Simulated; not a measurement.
# H3Hf2, a composed functional: a self-consistent calculation at fixed positions

Program: an electronic-structure code (development build), plane waves with its own PAW datasets. The cell is a crystal's, with a point defect. It was generated, and needn't be a real material.

## Input

Lengths are in Å, energies in eV and positions fractional. Keys for the starting density, mixing and convergence are left out.

```yaml
crystal:
  lattice:
    - [0.000471, 3.536578, 4.537825]
    - [1.806162, -1.780695, 2.278994]
    - [1.783956, 1.769827, -2.269951]
  atoms:
    - { symbol: H, position: [0.896218, 0.373593, 0.536895] }
    - { symbol: H, position: [0.126753, 0.62393, 0.35174] }
    - { symbol: H, position: [0.667185, 0.162951, 0.926381] }
    - { symbol: Hf, position: [0.001374, 0.043557, 0.046836] }
    - { symbol: Hf, position: [0.482978, 0.482271, 0.477919] }
kpoints:
  mp_grid: { grid: [3, 6, 6], shift: [0.5, 0.5, 0.5] }
magnetization:
  spin_polarized: false
scf:
  occupations: { method: fermi_dirac, width: 0.1226 }
  lower_state_search: "off"
hamiltonian:
  pseudopotentials: { kind: paw }
  xc:
    exchange: { pbe: { weight: 1.0, kappa: 0.777, mu: 0.1019 } }
    correlation: pbe
basis:
  ecutwfc: 420
```

## Result

- Free energy: -31150.7107 eV per cell, -6230.1421 eV per atom (its zero depends on the PAW datasets)
- Energy extrapolated to zero smearing: -31150.6687 eV per cell
- Valence electrons: 55
- k-points at the start of the run: 54
- Spin: not polarised

Electrons near each atom are the smooth valence density's integral over a sphere (radii in Å: H 0.66, Hf 1.40). The spheres may overlap, only waves up to 11 Å⁻¹ are summed, and the values aren't ionic charges.

| Atom | Electrons |
|---|---|
| H 1 | 0.73 |
| H 2 | 0.70 |
| H 3 | 0.69 |
| Hf 4 | 24.12 |
| Hf 5 | 23.80 |

Long-wave Fourier components of the smooth valence density, as its integral over the cell times exp(-iG·r), in electrons:

| h k l | d, Å | Re | Im |
|---|---|---|---|
| 1 0 0 | 5.580 | 0.99 | -2.00 |
| 0 1 0 | 3.033 | -1.03 | -7.27 |
| 0 0 1 | 3.011 | -0.95 | -7.67 |
| 1 1 0 | 2.824 | 32.4 | -0.58 |
| 1 0 -1 | 2.810 | 32.0 | 4.87 |
| 0 1 -1 | 2.798 | 33.3 | -0.75 |
| 2 0 0 | 2.790 | 32.3 | 2.73 |
| 1 1 -1 | 2.788 | 0.14 | -0.51 |
| 1 -1 0 | 2.530 | 28.3 | 4.10 |
| 1 0 1 | 2.514 | 27.7 | -0.84 |
| 1 -1 1 | 2.288 | 0.43 | -2.22 |
| 2 1 -1 | 2.272 | 26.2 | 3.36 |
| 2 1 0 | 2.201 | 0.22 | -8.16 |
| 2 0 -1 | 2.197 | -0.58 | 2.14 |

This state isn't known to be the ground state.
